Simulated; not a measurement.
# Cu2Pb2Sn2, LDA with spin-orbit coupling: a self-consistent calculation at fixed positions

Program: an electronic-structure code (development build), plane waves with its own PAW datasets. The cell is a known structure type with other elements put in, at an estimated volume. It was generated, and needn't be a real material.

## Input

Lengths are in Å, energies in eV and positions fractional. Keys for the starting density, mixing and convergence are left out.

```yaml
crystal:
  lattice:
    - [2.318881, 4.016416, 0.0]
    - [-2.318881, 4.016416, 0.0]
    - [0.0, 0.0, 7.95898]
  atoms:
    - { symbol: Cu, position: [0.3333, 0.3334, 0.25] }
    - { symbol: Cu, position: [0.6666, 0.6667, 0.75] }
    - { symbol: Pb, position: [0.0, 0.0, 0.0] }
    - { symbol: Pb, position: [0.0, 0.0, 0.5] }
    - { symbol: Sn, position: [0.3333, 0.3334, 0.75] }
    - { symbol: Sn, position: [0.6666, 0.6667, 0.25] }
kpoints:
  mp_grid: { grid: [5, 5, 3], shift: [0.0, 0.0, 0.0] }
magnetization:
  noncollinear: true
  spin_orbit: true
scf:
  occupations: { method: fermi_dirac }
hamiltonian:
  pseudopotentials: { kind: paw_fr }
  xc: lda
basis:
  ecutwfc: 420
```

## Result

- Free energy: -48152.1556 eV per cell, -8025.3593 eV per atom (its zero depends on the PAW datasets)
- Energy extrapolated to zero smearing: -48152.0960 eV per cell
- Valence electrons: 94
- k-points at the start of the run: 18
- Spin: spinor wavefunctions, with every site's spin moment under 0.01 μB

Electrons near each atom are the smooth valence density's integral over a sphere (radii in Å: Cu 1.40, Pb 1.40, Sn 1.40). The spheres may overlap, only waves up to 11 Å⁻¹ are summed, and the values aren't ionic charges.

| Atom | Electrons |
|---|---|
| Cu 1 | 18.36 |
| Cu 2 | 18.36 |
| Pb 3 | 11.94 |
| Pb 4 | 11.94 |
| Sn 5 | 12.27 |
| Sn 6 | 12.27 |

Long-wave Fourier components of the smooth valence density, as its integral over the cell times exp(-iG·r), in electrons:

| h k l | d, Å | Re | Im |
|---|---|---|---|
| 0 1 0 | 4.016 | -7.12 | 0.01 |
| 1 0 0 | 4.016 | -7.12 | -0.01 |
| 1 1 0 | 4.016 | -7.10 | 0.00 |
| 0 0 2 | 3.979 | -33.3 | 0.00 |
| 0 1 1 | 3.586 | -10.9 | 0.00 |
| 0 1 -1 | 3.586 | 10.9 | 0.00 |
| 1 0 1 | 3.586 | -10.9 | 0.00 |
| 1 0 -1 | 3.586 | 10.9 | 0.00 |
| 1 1 1 | 3.586 | 10.9 | 0.00 |
| 1 1 -1 | 3.586 | -10.9 | 0.00 |
| 0 1 2 | 2.827 | 35.9 | -0.01 |
| 0 1 -2 | 2.827 | 35.9 | -0.01 |
| 1 0 2 | 2.827 | 35.9 | 0.01 |
| 1 0 -2 | 2.827 | 35.9 | 0.01 |

This state isn't known to be the ground state.
